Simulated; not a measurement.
# Mn2F6K2, PBE: a self-consistent calculation at fixed positions

Program: an electronic-structure code (development build), plane waves with its own PAW datasets. The cell is a known structure type with other elements put in, at an estimated volume. It was generated, and needn't be a real material.

## Input

Lengths are in Å, energies in eV and positions fractional. Keys for the starting density, mixing and convergence are left out.

```yaml
crystal:
  lattice:
    - [4.27169195, 0.0, 0.0]
    - [0.0, 4.27169195, 0.0]
    - [0.0, 0.0, 8.5433839]
  atoms:
    - { symbol: Mn, position: [0.0, 0.0, 0.0], spin: 5.0 }
    - { symbol: Mn, position: [0.0, 0.0, 0.5], spin: -5.0 }
    - { symbol: F, position: [0.5, 0.0, 0.0] }
    - { symbol: F, position: [0.5, 0.0, 0.5] }
    - { symbol: F, position: [0.0, 0.5, 0.0] }
    - { symbol: F, position: [0.0, 0.5, 0.5] }
    - { symbol: F, position: [0.0, 0.0, 0.25] }
    - { symbol: F, position: [0.0, 0.0, 0.75] }
    - { symbol: K, position: [0.5, 0.5, 0.25] }
    - { symbol: K, position: [0.5, 0.5, 0.75] }
kpoints:
  mp_grid: { grid: [4, 4, 2], shift: [0.0, 0.0, 0.5] }
magnetization:
  spin_polarized: true
scf:
  occupations: { method: fermi_dirac }
hamiltonian:
  pseudopotentials: { kind: paw }
  xc: pbe
basis:
  ecutwfc: 420
```

## Result

- Free energy: -15732.3674 eV per cell, -1573.2367 eV per atom (its zero depends on the PAW datasets)
- Energy extrapolated to zero smearing: -15732.3673 eV per cell
- Valence electrons: 90
- k-points at the start of the run: 6
- Spin: collinear
- Total spin moment of the cell: about 0.0 μB

Electrons near each atom are the smooth valence density's integral over a sphere (radii in Å: Mn 1.40, F 0.96, K 1.40). The spheres may overlap, only waves up to 11 Å⁻¹ are summed, and the values aren't ionic charges. The spin moments are the program's own, from other spheres that don't overlap.

| Atom | Electrons | Spin moment, μB |
|---|---|---|
| Mn 1 | 14.07 | 4.19 |
| Mn 2 | 14.07 | -4.19 |
| F 3 | 6.70 | 0.07 |
| F 4 | 6.70 | -0.07 |
| F 5 | 6.70 | 0.07 |
| F 6 | 6.70 | -0.07 |
| F 7 | 6.70 | 0.00 |
| F 8 | 6.70 | 0.00 |
| K 9 | 7.80 | 0.00 |
| K 10 | 7.80 | 0.00 |

Long-wave Fourier components of the smooth valence density, as its integral over the cell times exp(-iG·r), in electrons:

| h k l | d, Å | Re | Im |
|---|---|---|---|
| 0 0 2 | 4.272 | 23.8 | 0.00 |
| 0 1 0 | 4.272 | 23.8 | 0.00 |
| 1 0 0 | 4.272 | 23.8 | 0.00 |
| 0 1 2 | 3.021 | 19.8 | 0.00 |
| 0 1 -2 | 3.021 | 19.8 | 0.00 |
| 1 0 2 | 3.021 | 19.8 | 0.00 |
| 1 0 -2 | 3.021 | 19.8 | 0.00 |
| 1 1 0 | 3.021 | 19.8 | 0.00 |
| 1 -1 0 | 3.021 | 19.8 | 0.00 |
| 1 1 2 | 2.466 | -19.1 | 0.00 |
| 1 1 -2 | 2.466 | -19.1 | 0.00 |
| 1 -1 2 | 2.466 | -19.1 | 0.00 |
| 1 -1 -2 | 2.466 | -19.1 | 0.00 |
| 0 0 4 | 2.136 | 48.5 | 0.00 |

This state isn't known to be the ground state.
